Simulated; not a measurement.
# Si2Mn2Tb, r2SCAN: a self-consistent calculation at fixed positions

Program: an electronic-structure code (development build), plane waves with its own PAW datasets. The cell matches entry 1538710 of the Crystallography Open Database, at 1.045 times its volume per atom.

## Input

Lengths are in Å, energies in eV and positions fractional. Keys for the starting density, mixing and convergence are left out.

```yaml
crystal:
  lattice:
    - [-1.9937898, 1.9937898, 5.31068489]
    - [1.9937898, -1.9937898, 5.31068489]
    - [1.9937898, 1.9937898, -5.31068489]
  atoms:
    - { symbol: Si, position: [0.375, 0.375, 0.0], spin: 0.0 }
    - { symbol: Si, position: [0.625, 0.625, 0.0], spin: 0.0 }
    - { symbol: Mn, position: [0.75, 0.25, 0.5], spin: 4.5 }
    - { symbol: Mn, position: [0.25, 0.75, 0.5], spin: -4.5 }
    - { symbol: Tb, position: [0.0, 0.0, 0.0], spin: 6.0 }
kpoints:
  mp_grid: { grid: [5, 5, 6], shift: [0.0, 0.0, 0.0] }
magnetization:
  spin_polarized: true
scf:
  occupations: { method: gaussian, width: 0.0532 }
hamiltonian:
  pseudopotentials: { kind: paw }
  xc: r2scan
basis:
  ecutwfc: 500
```

## Result

- Free energy: -19045.9784 eV per cell, -3809.1957 eV per atom (its zero depends on the PAW datasets)
- Energy extrapolated to zero smearing: -19045.9756 eV per cell
- Valence electrons: 57
- k-points at the start of the run: 48
- Spin: collinear
- Total spin moment of the cell: about 5.8 μB

Electrons near each atom are the smooth valence density's integral over a sphere (radii in Å: Si 1.40, Mn 1.40, Tb 1.40). The spheres may overlap, only waves up to 11 Å⁻¹ are summed, and the values aren't ionic charges. The spin moments are the program's own, from other spheres that don't overlap.

| Atom | Electrons | Spin moment, μB |
|---|---|---|
| Si 1 | 3.70 | -0.02 |
| Si 2 | 3.70 | -0.02 |
| Mn 3 | 14.67 | 3.03 |
| Mn 4 | 14.66 | -3.15 |
| Tb 5 | 16.68 | 5.97 |

Long-wave Fourier components of the smooth valence density, as its integral over the cell times exp(-iG·r), in electrons:

| h k l | d, Å | Re | Im |
|---|---|---|---|
| 1 1 -1 | 5.311 | -10.7 | 0.00 |
| 1 0 -1 | 3.733 | 10.8 | -0.01 |
| 0 1 0 | 3.733 | 10.8 | -0.01 |
| 0 1 -1 | 3.733 | 10.8 | 0.01 |
| 1 0 0 | 3.733 | 10.8 | 0.01 |
| 0 0 1 | 2.820 | -7.28 | 0.00 |
| 1 -1 0 | 2.820 | -7.29 | 0.00 |
| 2 2 -2 | 2.655 | 27.9 | 0.00 |
| 2 1 -2 | 2.647 | 11.4 | -0.01 |
| 1 2 -2 | 2.647 | 11.4 | 0.01 |
| 1 2 -1 | 2.647 | 11.4 | 0.00 |
| 2 1 -1 | 2.647 | 11.4 | 0.00 |
| 0 2 -1 | 2.490 | 27.9 | 0.00 |
| 1 1 -2 | 2.490 | 27.9 | 0.00 |

This state isn't known to be the ground state. An open f shell has many self-consistent states, and a run often ends in a higher one.
